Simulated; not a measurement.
# PdNLi, PBE0: a self-consistent calculation at fixed positions

Program: an electronic-structure code (development build), plane waves with its own PAW datasets. The cell is a known structure type with other elements put in, at an estimated volume. It was generated, and needn't be a real material.

## Input

Lengths are in Å, energies in eV and positions fractional. Keys for the starting density, mixing and convergence are left out.

```yaml
crystal:
  lattice:
    - [1.952811, 3.382364, 0.0]
    - [-1.952811, 3.382364, 0.0]
    - [0.0, 0.0, 3.679058]
  atoms:
    - { symbol: Pd, position: [0.6667, 0.6666, 0.0], spin: 1.0 }
    - { symbol: "N", position: [0.6667, 0.6666, 0.5], spin: 0.0 }
    - { symbol: Li, position: [0.0, 0.0, 0.5], spin: 0.0 }
kpoints:
  mp_grid: { grid: [5, 5, 5], shift: [0, 0, 0] }
magnetization:
  spin_polarized: true
scf:
  occupations: { method: fermi_dirac }
hamiltonian:
  pseudopotentials: { kind: paw }
  xc: pbe0
basis:
  ecutwfc: 420
```

## Result

- Free energy: -7562.4232 eV per cell, -2520.8077 eV per atom (its zero depends on the PAW datasets)
- Energy extrapolated to zero smearing: -7562.4157 eV per cell
- Valence electrons: 26
- k-points at the start of the run: 27
- Spin: collinear
- Total spin moment of the cell: about -0.2 μB

Electrons near each atom are the smooth valence density's integral over a sphere (radii in Å: Pd 1.40, N 1.02, Li 1.40). The spheres may overlap, only waves up to 11 Å⁻¹ are summed, and the values aren't ionic charges. The spin moments are the program's own, from other spheres that don't overlap.

| Atom | Electrons | Spin moment, μB |
|---|---|---|
| Pd 1 | 17.82 | -0.06 |
| N 2 | 4.95 | -0.09 |
| Li 3 | 2.75 | 0.00 |

Long-wave Fourier components of the smooth valence density, as its integral over the cell times exp(-iG·r), in electrons:

| h k l | d, Å | Re | Im |
|---|---|---|---|
| 0 0 1 | 3.679 | 7.39 | 0.00 |
| 0 1 0 | 3.382 | -6.20 | 14.1 |
| 1 0 0 | 3.382 | -6.18 | 14.0 |
| 1 1 0 | 3.382 | -6.18 | -14.0 |
| 0 1 1 | 2.490 | -5.16 | 6.03 |
| 0 1 -1 | 2.490 | -5.16 | 6.03 |
| 1 0 1 | 2.490 | -5.16 | 6.04 |
| 1 0 -1 | 2.490 | -5.16 | 6.04 |
| 1 1 1 | 2.490 | -5.16 | -6.04 |
| 1 1 -1 | 2.490 | -5.16 | -6.04 |
| 1 2 0 | 1.953 | 10.5 | 0.01 |
| 1 -1 0 | 1.953 | 10.5 | -0.01 |
| 2 1 0 | 1.953 | 10.4 | 0.00 |
| 0 0 2 | 1.839 | 9.66 | 0.00 |

This state isn't known to be the ground state.
